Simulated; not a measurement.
# F2PdO3, a composed functional: a self-consistent calculation at fixed positions

Program: an electronic-structure code (development build), plane waves with its own PAW datasets. The cell is a known structure type with other elements put in, at an estimated volume. It was generated, and needn't be a real material.

## Input

Lengths are in Å, energies in eV and positions fractional. Keys for the starting density, mixing and convergence are left out.

```yaml
crystal:
  lattice:
    - [0.0, 0.0, 3.140853]
    - [0.0, -3.340462, 0.0]
    - [5.458953, 1.670231, -1.570426]
  atoms:
    - { symbol: F, position: [0.3539, 0.3539, 0.7078], spin: 0.0 }
    - { symbol: F, position: [0.6461, 0.6461, 0.2922], spin: 0.0 }
    - { symbol: Pd, position: [0.0, 0.0, 0.0], spin: 1.0 }
    - { symbol: O, position: [0.0, 0.5, 0.0], spin: 0.0 }
    - { symbol: O, position: [0.1519, 0.1519, 0.3038], spin: 0.0 }
    - { symbol: O, position: [0.8481, 0.8481, 0.6962], spin: 0.0 }
kpoints:
  mp_grid: { grid: [6, 6, 4], shift: [0, 0, 0] }
magnetization:
  spin_polarized: true
scf:
  occupations: { method: fermi_dirac }
hamiltonian:
  pseudopotentials: { kind: paw }
  xc: { exchange: pbe, correlation: pbe, exx: { coeff: 0.279 } }
basis:
  ecutwfc: 420
```

## Result

- Free energy: -10270.9876 eV per cell, -1711.8313 eV per atom (its zero depends on the PAW datasets)
- Energy extrapolated to zero smearing: -10270.9875 eV per cell
- Valence electrons: 50
- k-points at the start of the run: 76
- Spin: collinear
- Total spin moment of the cell: about 2.0 μB

Electrons near each atom are the smooth valence density's integral over a sphere (radii in Å: F 0.96, Pd 1.40, O 0.95). The spheres may overlap, only waves up to 11 Å⁻¹ are summed, and the values aren't ionic charges. The spin moments are the program's own, from other spheres that don't overlap.

| Atom | Electrons | Spin moment, μB |
|---|---|---|
| F 1 | 6.61 | 0.13 |
| F 2 | 6.60 | 0.52 |
| Pd 3 | 20.57 | 0.22 |
| O 4 | 5.94 | 0.94 |
| O 5 | 5.48 | 1.22 |
| O 6 | 5.49 | -1.18 |

Long-wave Fourier components of the smooth valence density, as its integral over the cell times exp(-iG·r), in electrons:

| h k l | d, Å | Re | Im |
|---|---|---|---|
| 0 0 1 | 5.459 | 13.7 | 0.01 |
| 0 1 0 | 3.194 | 5.77 | 0.00 |
| 0 1 -1 | 3.194 | 5.77 | 0.00 |
| 1 0 0 | 3.018 | 13.9 | 0.00 |
| 1 0 -1 | 3.018 | 13.9 | 0.00 |
| 0 0 2 | 2.729 | -0.30 | 0.00 |
| 0 1 1 | 2.461 | 7.87 | 0.00 |
| 0 1 -2 | 2.461 | 7.87 | 0.00 |
| 1 0 1 | 2.378 | 14.7 | 0.00 |
| 1 0 -2 | 2.378 | 14.7 | 0.00 |
| 1 1 -1 | 2.288 | 21.2 | 0.00 |
| 1 -1 0 | 2.288 | 21.2 | 0.00 |
| 1 1 0 | 2.110 | 0.52 | 0.01 |
| 1 1 -2 | 2.110 | 0.52 | -0.01 |

This state isn't known to be the ground state.
